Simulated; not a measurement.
# BaTiF3, PBEsol: a self-consistent calculation at fixed positions

Program: an electronic-structure code (development build), plane waves with its own PAW datasets. The cell is a known structure type with other elements put in, at an estimated volume. It was generated, and needn't be a real material.

## Input

Lengths are in Å, energies in eV and positions fractional. Keys for the starting density, mixing and convergence are left out.

```yaml
crystal:
  lattice:
    - [-4.14270265, 0.0, 0.0]
    - [0.0, -2.94806719, 2.95585943]
    - [0.0, 2.94806719, 2.95585943]
  atoms:
    - { symbol: Ba, position: [0.0, 0.0, 0.0] }
    - { symbol: Ti, position: [0.5, 0.5169, 0.5169] }
    - { symbol: F, position: [0.0, 0.401, 0.401] }
    - { symbol: F, position: [0.5, 0.9926, 0.5046] }
    - { symbol: F, position: [0.5, 0.5046, 0.9926] }
kpoints:
  mp_grid: { grid: [4, 4, 4], shift: [0.0, 0.5, 0.5] }
magnetization:
  spin_polarized: false
scf:
  occupations: { method: fermi_dirac, width: 0.1011 }
  lower_state_search: "off"
hamiltonian:
  pseudopotentials: { kind: paw }
  xc: pbesol
basis:
  ecutwfc: 420
```

## Result

- Free energy: -10741.7605 eV per cell, -2148.3521 eV per atom (its zero depends on the PAW datasets)
- Energy extrapolated to zero smearing: -10741.6603 eV per cell
- Valence electrons: 43
- k-points at the start of the run: 18
- Spin: not polarised

Electrons near each atom are the smooth valence density's integral over a sphere (radii in Å: Ba 1.40, Ti 1.40, F 0.96). The spheres may overlap, only waves up to 11 Å⁻¹ are summed, and the values aren't ionic charges.

| Atom | Electrons |
|---|---|
| Ba 1 | 7.46 |
| Ti 2 | 11.31 |
| F 3 | 6.73 |
| F 4 | 6.73 |
| F 5 | 6.73 |

Long-wave Fourier components of the smooth valence density, as its integral over the cell times exp(-iG·r), in electrons:

| h k l | d, Å | Re | Im |
|---|---|---|---|
| 0 0 1 | 4.175 | -8.56 | -2.14 |
| 0 1 0 | 4.175 | -8.56 | -2.14 |
| 1 0 0 | 4.143 | -9.62 | 0.00 |
| 0 1 1 | 2.956 | 1.42 | 3.33 |
| 0 1 -1 | 2.948 | 5.24 | 0.00 |
| 1 0 1 | 2.941 | 6.15 | -4.32 |
| 1 0 -1 | 2.941 | 6.15 | 4.32 |
| 1 1 0 | 2.941 | 6.15 | -4.32 |
| 1 -1 0 | 2.941 | 6.15 | 4.32 |
| 1 1 1 | 2.406 | 6.99 | 5.93 |
| 1 -1 -1 | 2.406 | 6.99 | -5.93 |
| 1 1 -1 | 2.402 | 10.1 | 0.00 |
| 1 -1 1 | 2.402 | 10.1 | 0.00 |
| 0 0 2 | 2.087 | 15.8 | 2.98 |

This state isn't known to be the ground state.
